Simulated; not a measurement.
# I2Cd2, a composed functional: a self-consistent calculation at fixed positions

Program: an electronic-structure code (development build), plane waves with its own PAW datasets. The cell is a known structure type with other elements put in, then strained and with its atoms displaced. It was generated, and needn't be a real material.

## Input

Lengths are in Å, energies in eV and positions fractional. Keys for the starting density, mixing and convergence are left out.

```yaml
crystal:
  lattice:
    - [4.594529, 0.000615, -0.052619]
    - [-2.296732, 4.00231, 0.015661]
    - [-0.086559, -0.020226, 7.498004]
  atoms:
    - { symbol: I, position: [0.280215, 0.643353, 0.016112] }
    - { symbol: I, position: [0.632538, 0.30517, 0.500684] }
    - { symbol: Cd, position: [0.310911, 0.61508, 0.366205] }
    - { symbol: Cd, position: [0.665883, 0.3217, 0.882502] }
kpoints:
  mp_grid: { grid: [5, 5, 3], shift: [0.0, 0.0, 0.5] }
magnetization:
  spin_polarized: false
scf:
  occupations: { method: fermi_dirac }
  lower_state_search: "off"
hamiltonian:
  pseudopotentials: { kind: paw }
  xc: { exchange: r2scan, correlation: pbe }
basis:
  ecutwfc: 500
```

## Result

- Free energy: -31589.3357 eV per cell, -7897.3339 eV per atom (its zero depends on the PAW datasets)
- Energy extrapolated to zero smearing: -31589.2721 eV per cell
- Valence electrons: 74
- k-points at the start of the run: 38
- Spin: not polarised

Electrons near each atom are the smooth valence density's integral over a sphere (radii in Å: I 1.40, Cd 1.40). The spheres may overlap, only waves up to 11 Å⁻¹ are summed, and the values aren't ionic charges.

| Atom | Electrons |
|---|---|
| I 1 | 15.22 |
| I 2 | 15.17 |
| Cd 3 | 18.80 |
| Cd 4 | 18.80 |

Long-wave Fourier components of the smooth valence density, as its integral over the cell times exp(-iG·r), in electrons:

| h k l | d, Å | Re | Im |
|---|---|---|---|
| 0 0 1 | 7.496 | 1.29 | -2.81 |
| 0 1 0 | 4.003 | -30.5 | -5.72 |
| 1 0 0 | 3.985 | -24.4 | -3.97 |
| 1 -1 0 | 3.984 | -27.8 | 0.17 |
| 0 0 2 | 3.748 | 23.3 | 27.8 |
| 1 0 -1 | 3.552 | 23.8 | -0.31 |
| 1 -1 -1 | 3.543 | -24.6 | 1.48 |
| 0 1 -1 | 3.539 | -17.8 | -1.35 |
| 0 1 1 | 3.523 | 16.7 | 7.90 |
| 1 -1 1 | 3.493 | 14.6 | -0.84 |
| 1 0 1 | 3.486 | -16.2 | -1.71 |
| 1 0 -2 | 2.761 | -7.06 | 11.0 |
| 1 -1 -2 | 2.754 | -10.5 | 6.37 |
| 0 1 -2 | 2.743 | -12.7 | 10.1 |

This state isn't known to be the ground state.
